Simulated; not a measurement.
# C3Mo2Ho2Ni, PBE: a self-consistent calculation at fixed positions

Program: an electronic-structure code (development build), plane waves with its own PAW datasets. The cell is a crystal's, with a point defect. It was generated, and needn't be a real material.

## Input

Lengths are in Å, energies in eV and positions fractional. Keys for the starting density, mixing and convergence are left out.

```yaml
crystal:
  lattice:
    - [-0.008798, 3.490409, 0.004648]
    - [6.103374, -1.760594, -0.051459]
    - [2.233293, -0.012891, -5.513772]
  atoms:
    - { symbol: C, position: [0.738549, 0.496977, 0.76175] }
    - { symbol: C, position: [0.197821, 0.528124, 0.234123] }
    - { symbol: C, position: [0.990752, 0.002898, 0.990486] }
    - { symbol: Mo, position: [0.168305, 0.318438, 0.693311] }
    - { symbol: Mo, position: [0.818314, 0.718214, 0.31565] }
    - { symbol: Ho, position: [0.3979, 0.775585, 0.828293] }
    - { symbol: Ho, position: [0.686752, 0.236695, 0.172891] }
    - { symbol: Ni, position: [0.053485, 0.030321, 0.501479] }
kpoints:
  mp_grid: { grid: [5, 3, 4], shift: [0.0, 0.5, 0.5] }
magnetization:
  spin_polarized: false
scf:
  occupations: { method: fermi_dirac }
  lower_state_search: "off"
hamiltonian:
  pseudopotentials: { kind: paw }
  xc: pbe
total_charge: 1
basis:
  ecutwfc: 420
```

## Result

- Free energy: -39152.8246 eV per cell, -4894.1031 eV per atom (its zero depends on the PAW datasets)
- Energy extrapolated to zero smearing: -39152.1618 eV per cell
- Valence electrons: 99
- k-points at the start of the run: 30
- Spin: not polarised

Electrons near each atom are the smooth valence density's integral over a sphere (radii in Å: C 1.06, Mo 1.40, Ho 1.40, Ni 1.38). The spheres may overlap, only waves up to 11 Å⁻¹ are summed, and the values aren't ionic charges.

| Atom | Electrons |
|---|---|
| C 1 | 3.68 |
| C 2 | 3.62 |
| C 3 | 3.71 |
| Mo 4 | 12.68 |
| Mo 5 | 12.57 |
| Ho 6 | 19.06 |
| Ho 7 | 19.11 |
| Ni 8 | 17.80 |

Long-wave Fourier components of the smooth valence density, as its integral over the cell times exp(-iG·r), in electrons:

| h k l | d, Å | Re | Im |
|---|---|---|---|
| 0 1 0 | 5.634 | 10.1 | -1.99 |
| 0 0 1 | 5.496 | -4.03 | 0.54 |
| 0 1 1 | 5.007 | -19.3 | 1.40 |
| 0 1 -1 | 3.346 | 1.68 | 2.68 |
| 1 -1 0 | 3.338 | 3.18 | 5.30 |
| 1 0 0 | 3.331 | 7.23 | 0.62 |
| 0 2 1 | 3.020 | -32.5 | 7.73 |
| 1 -1 -1 | 3.012 | -8.38 | 1.44 |
| 1 0 1 | 2.999 | 5.72 | 1.07 |
| 0 1 2 | 2.955 | -10.0 | -0.59 |
| 0 2 0 | 2.817 | -17.6 | -1.10 |
| 0 0 2 | 2.748 | -13.2 | 0.55 |
| 1 0 -1 | 2.718 | -43.6 | 10.5 |
| 1 -1 1 | 2.716 | -40.4 | 6.78 |

This state isn't known to be the ground state.
